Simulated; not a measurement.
# TiC, PBE: a self-consistent calculation at fixed positions

Program: an electronic-structure code (development build), plane waves with its own PAW datasets. The cell matches entry 1539505 of the Crystallography Open Database, at 0.992 times its volume per atom.

## Input

Lengths are in Å, energies in eV and positions fractional. Keys for the starting density, mixing and convergence are left out.

```yaml
crystal:
  lattice:
    - [0.0, 2.169201, 2.169201]
    - [2.169201, 0.0, 2.169201]
    - [2.169201, 2.169201, 0.0]
  atoms:
    - { symbol: Ti, position: [0.5, 0.5, 0.5] }
    - { symbol: C, position: [0.0, 0.0, 0.0] }
kpoints:
  mp_grid: { grid: [7, 7, 7], shift: [0.0, 0.0, 0.0] }
magnetization:
  spin_polarized: false
scf:
  occupations: { method: fermi_dirac }
  lower_state_search: "off"
hamiltonian:
  pseudopotentials: { kind: paw }
  xc: pbe
basis:
  ecutwfc: 420
```

## Result

- Free energy: -2752.2728 eV per cell, -1376.1364 eV per atom (its zero depends on the PAW datasets)
- Energy extrapolated to zero smearing: -2752.2667 eV per cell
- Valence electrons: 16
- k-points at the start of the run: 20
- Spin: not polarised

Electrons near each atom are the smooth valence density's integral over a sphere (radii in Å: Ti 1.40, C 1.06). The spheres may overlap, only waves up to 11 Å⁻¹ are summed, and the values aren't ionic charges.

| Atom | Electrons |
|---|---|
| Ti 1 | 11.50 |
| C 2 | 3.92 |

Long-wave Fourier components of the smooth valence density, as its integral over the cell times exp(-iG·r), in electrons:

| h k l | d, Å | Re | Im |
|---|---|---|---|
| 0 0 1 | 2.505 | -4.28 | 0.00 |
| 0 1 0 | 2.505 | -4.28 | 0.00 |
| 1 0 0 | 2.505 | -4.28 | 0.00 |
| 1 1 1 | 2.505 | -4.28 | 0.00 |
| 0 1 1 | 2.169 | 6.77 | 0.00 |
| 1 0 1 | 2.169 | 6.77 | 0.00 |
| 1 1 0 | 2.169 | 6.77 | 0.00 |
| 0 1 -1 | 1.534 | 3.59 | 0.00 |
| 1 0 -1 | 1.534 | 3.59 | 0.00 |
| 1 1 2 | 1.534 | 3.59 | 0.00 |
| 1 2 1 | 1.534 | 3.59 | 0.00 |
| 1 -1 0 | 1.534 | 3.59 | 0.00 |
| 2 1 1 | 1.534 | 3.59 | 0.00 |
| 1 1 -1 | 1.308 | -1.95 | 0.00 |

This state isn't known to be the ground state.
